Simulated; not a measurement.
# TbAs, PBE: a self-consistent calculation at fixed positions

Program: an electronic-structure code (development build), plane waves with its own PAW datasets. The cell is a known structure type with other elements put in, at an estimated volume. It was generated, and needn't be a real material.

## Input

Lengths are in Å, energies in eV and positions fractional. Keys for the starting density, mixing and convergence are left out.

```yaml
crystal:
  lattice:
    - [0.0, 2.946689, 2.946689]
    - [2.946689, 0.0, 2.946689]
    - [2.946689, 2.946689, 0.0]
  atoms:
    - { symbol: Tb, position: [0.0, 0.0, 0.0] }
    - { symbol: As, position: [0.5, 0.5, 0.5] }
kpoints:
  mp_grid: { grid: [5, 5, 5], shift: [0.0, 0.0, 0.0] }
magnetization:
  spin_polarized: false
scf:
  occupations: { method: fermi_dirac }
  lower_state_search: "off"
hamiltonian:
  pseudopotentials: { kind: paw }
  xc: pbe
basis:
  ecutwfc: 420
```

## Result

- Free energy: -14797.5679 eV per cell, -7398.7840 eV per atom (its zero depends on the PAW datasets)
- Energy extrapolated to zero smearing: -14797.1590 eV per cell
- Valence electrons: 34
- k-points at the start of the run: 10
- Spin: not polarised

Electrons near each atom are the smooth valence density's integral over a sphere (radii in Å: Tb 1.40, As 1.40). The spheres may overlap, only waves up to 11 Å⁻¹ are summed, and the values aren't ionic charges.

| Atom | Electrons |
|---|---|
| Tb 1 | 16.84 |
| As 2 | 14.16 |

Long-wave Fourier components of the smooth valence density, as its integral over the cell times exp(-iG·r), in electrons:

| h k l | d, Å | Re | Im |
|---|---|---|---|
| 1 1 1 | 3.402 | 1.75 | 0.00 |
| 0 0 1 | 3.402 | 1.75 | 0.00 |
| 0 1 0 | 3.402 | 1.75 | 0.00 |
| 1 0 0 | 3.402 | 1.75 | 0.00 |
| 0 1 1 | 2.947 | 21.4 | 0.00 |
| 1 0 1 | 2.947 | 21.4 | 0.00 |
| 1 1 0 | 2.947 | 21.4 | 0.00 |
| 1 2 1 | 2.084 | 15.5 | 0.00 |
| 2 1 1 | 2.084 | 15.5 | 0.00 |
| 0 1 -1 | 2.084 | 15.5 | 0.00 |
| 1 0 -1 | 2.084 | 15.5 | 0.00 |
| 1 1 2 | 2.084 | 15.5 | 0.00 |
| 1 -1 0 | 2.084 | 15.5 | 0.00 |
| 0 2 1 | 1.777 | 0.27 | 0.00 |

This state isn't known to be the ground state.
